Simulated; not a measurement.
# Y3PbO, HSE06: a self-consistent calculation at fixed positions

Program: an electronic-structure code (development build), plane waves with its own PAW datasets. The cell is a known structure type with other elements put in, then strained and with its atoms displaced. It was generated, and needn't be a real material.

## Input

Lengths are in Å, energies in eV and positions fractional. Keys for the starting density, mixing and convergence are left out.

```yaml
crystal:
  lattice:
    - [4.918258, 0.019806, 0.035846]
    - [0.019806, 4.83971, 0.007056]
    - [0.035846, 0.007056, 4.887573]
  atoms:
    - { symbol: "Y", position: [0.535978, 0.007631, 0.005651] }
    - { symbol: "Y", position: [0.008646, 0.52132, 0.979591] }
    - { symbol: "Y", position: [0.918674, 0.000456, 0.515099] }
    - { symbol: Pb, position: [0.581398, 0.544803, 0.460831] }
    - { symbol: O, position: [0.043309, 0.999538, 0.972256] }
kpoints:
  mp_grid: { grid: [2, 2, 2], shift: [0, 0, 0] }
magnetization:
  spin_polarized: false
scf:
  occupations: { method: fermi_dirac }
hamiltonian:
  pseudopotentials: { kind: paw }
  xc: hse06
basis:
  ecutwfc: 420
```

## Result

The hybrid ran on the mesh above. Its free energy and density were then corrected to a 4×4×4 mesh, by adding the change that a PBE run showed between the two meshes.

- Free energy: -24033.6572 eV per cell, -4806.7314 eV per atom (its zero depends on the PAW datasets)
- Valence electrons: 53
- k-points at the start of the run: 8
- Spin: not polarised

Electrons near each atom are the smooth valence density's integral over a sphere (radii in Å: Y 1.40, Pb 1.40, O 0.95). The spheres may overlap, only waves up to 11 Å⁻¹ are summed, and the values aren't ionic charges.

| Atom | Electrons |
|---|---|
| Y 1 | 8.95 |
| Y 2 | 8.93 |
| Y 3 | 9.07 |
| Pb 4 | 12.25 |
| O 5 | 5.68 |

Long-wave Fourier components of the smooth valence density, as its integral over the cell times exp(-iG·r), in electrons:

| h k l | d, Å | Re | Im |
|---|---|---|---|
| 1 0 0 | 4.918 | 2.78 | 9.32 |
| 0 0 1 | 4.887 | 2.64 | -0.23 |
| 0 1 0 | 4.840 | 2.92 | 3.70 |
| 1 0 1 | 3.492 | 7.79 | -3.19 |
| 1 1 0 | 3.463 | 4.19 | -1.64 |
| 0 1 1 | 3.444 | 7.28 | 0.70 |
| 1 0 -1 | 3.442 | 5.66 | -11.4 |
| 1 -1 0 | 3.436 | 6.33 | 0.29 |
| 0 1 -1 | 3.434 | 6.35 | -4.21 |
| 1 1 1 | 2.842 | -15.7 | 3.06 |
| 1 -1 1 | 2.821 | -16.6 | -2.51 |
| 1 1 -1 | 2.809 | -12.9 | 3.98 |
| 1 -1 -1 | 2.800 | -15.8 | -0.60 |
| 2 0 0 | 2.459 | 16.1 | -5.70 |

This state isn't known to be the ground state.
